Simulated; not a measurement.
# Si2Ba2Zn2, a composed functional: a self-consistent calculation at fixed positions

Program: an electronic-structure code (development build), plane waves with its own PAW datasets. The cell is a known structure type with other elements put in, at an estimated volume. It was generated, and needn't be a real material.

## Input

Lengths are in Å, energies in eV and positions fractional. Keys for the starting density, mixing and convergence are left out.

```yaml
crystal:
  lattice:
    - [4.397052, 0.0, 0.0]
    - [-2.198526, 3.807963, 0.0]
    - [0.0, 0.0, 9.525137]
  atoms:
    - { symbol: Si, position: [0.3333, 0.6667, 0.25] }
    - { symbol: Si, position: [0.6666, 0.3333, 0.75] }
    - { symbol: Ba, position: [0.0, 0.0, 0.0] }
    - { symbol: Ba, position: [0.0, 0.0, 0.5] }
    - { symbol: Zn, position: [0.3333, 0.6667, 0.75] }
    - { symbol: Zn, position: [0.6666, 0.3333, 0.25] }
kpoints:
  mp_grid: { grid: [3, 3, 1], shift: [0, 0, 0] }
magnetization:
  spin_polarized: false
scf:
  occupations: { method: fermi_dirac }
hamiltonian:
  pseudopotentials: { kind: paw }
  xc: { preset: r2scan0, exx: 0.23 }
basis:
  ecutwfc: 500
```

## Result

The hybrid ran on the mesh above. Its free energy and density were then corrected to a 5×5×2 mesh, by adding the change that an r2SCAN run showed between the two meshes.

- Free energy: -19858.3889 eV per cell, -3309.7315 eV per atom (its zero depends on the PAW datasets)
- Valence electrons: 52
- k-points at the start of the run: 4
- Spin: not polarised

Electrons near each atom are the smooth valence density's integral over a sphere (radii in Å: Si 1.40, Ba 1.40, Zn 1.40). The spheres may overlap, only waves up to 11 Å⁻¹ are summed, and the values aren't ionic charges.

| Atom | Electrons |
|---|---|
| Si 1 | 3.28 |
| Si 2 | 3.28 |
| Ba 3 | 7.37 |
| Ba 4 | 7.37 |
| Zn 5 | 11.34 |
| Zn 6 | 11.34 |

Long-wave Fourier components of the smooth valence density, as its integral over the cell times exp(-iG·r), in electrons:

| h k l | d, Å | Re | Im |
|---|---|---|---|
| 0 0 2 | 4.763 | -13.4 | 0.00 |
| 0 1 0 | 3.808 | -1.64 | 0.00 |
| 1 0 0 | 3.808 | -1.65 | 0.00 |
| 1 -1 0 | 3.808 | -1.65 | 0.00 |
| 0 1 1 | 3.536 | -12.9 | 0.00 |
| 0 1 -1 | 3.536 | 12.9 | 0.00 |
| 1 0 1 | 3.536 | 12.9 | 0.00 |
| 1 0 -1 | 3.536 | -12.9 | 0.00 |
| 1 -1 1 | 3.536 | -12.9 | 0.00 |
| 1 -1 -1 | 3.536 | 12.9 | 0.00 |
| 0 1 2 | 2.974 | 16.2 | 0.00 |
| 0 1 -2 | 2.974 | 16.2 | 0.00 |
| 1 0 2 | 2.974 | 16.2 | 0.00 |
| 1 0 -2 | 2.974 | 16.2 | 0.00 |

This state isn't known to be the ground state.
